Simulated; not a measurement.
# Se2Pd2, a composed functional: a self-consistent calculation at fixed positions

Program: an electronic-structure code (development build), plane waves with its own PAW datasets. The cell is a known structure type with other elements put in, at an estimated volume. It was generated, and needn't be a real material.

## Input

Lengths are in Å, energies in eV and positions fractional. Keys for the starting density, mixing and convergence are left out.

```yaml
crystal:
  lattice:
    - [2.018254, 3.495715, 0.0]
    - [-2.018254, 3.495715, 0.0]
    - [0.0, 0.0, 5.280773]
  atoms:
    - { symbol: Se, position: [0.3333, 0.3334, 0.25] }
    - { symbol: Se, position: [0.6666, 0.6667, 0.75] }
    - { symbol: Pd, position: [0.0, 0.0, 0.0] }
    - { symbol: Pd, position: [0.0, 0.0, 0.5] }
kpoints:
  mp_grid: { grid: [5, 5, 4], shift: [0.0, 0.0, 0.5] }
magnetization:
  spin_polarized: false
scf:
  occupations: { method: fermi_dirac, width: 0.0184 }
  lower_state_search: "off"
hamiltonian:
  pseudopotentials: { kind: paw }
  xc: { exchange: r2scan, correlation: pbesol }
basis:
  ecutwfc: 500
```

## Result

- Free energy: -24956.9464 eV per cell, -6239.2366 eV per atom (its zero depends on the PAW datasets)
- Energy extrapolated to zero smearing: -24956.9439 eV per cell
- Valence electrons: 68
- k-points at the start of the run: 18
- Spin: not polarised

Electrons near each atom are the smooth valence density's integral over a sphere (radii in Å: Se 1.40, Pd 1.40). The spheres may overlap, only waves up to 11 Å⁻¹ are summed, and the values aren't ionic charges.

| Atom | Electrons |
|---|---|
| Se 1 | 15.01 |
| Se 2 | 15.01 |
| Pd 3 | 17.33 |
| Pd 4 | 17.33 |

Long-wave Fourier components of the smooth valence density, as the integral over the cell of the density times exp(-iG·r), in electrons:

| h k l | d, Å | Re | Im |
|---|---|---|---|
| 0 1 0 | 3.496 | 14.0 | 0.00 |
| 1 0 0 | 3.496 | 14.0 | 0.00 |
| 1 1 0 | 3.496 | 14.0 | 0.00 |
| 0 1 1 | 2.915 | -18.4 | 0.01 |
| 0 1 -1 | 2.915 | 18.4 | -0.01 |
| 1 0 1 | 2.915 | -18.4 | -0.01 |
| 1 0 -1 | 2.915 | 18.4 | 0.01 |
| 1 1 1 | 2.915 | 18.4 | 0.00 |
| 1 1 -1 | 2.915 | -18.4 | 0.00 |
| 0 0 2 | 2.640 | 1.10 | 0.00 |
| 0 1 2 | 2.107 | 24.2 | 0.00 |
| 0 1 -2 | 2.107 | 24.2 | 0.00 |
| 1 0 2 | 2.107 | 24.2 | 0.00 |
| 1 0 -2 | 2.107 | 24.2 | 0.00 |

This state isn't known to be the ground state.
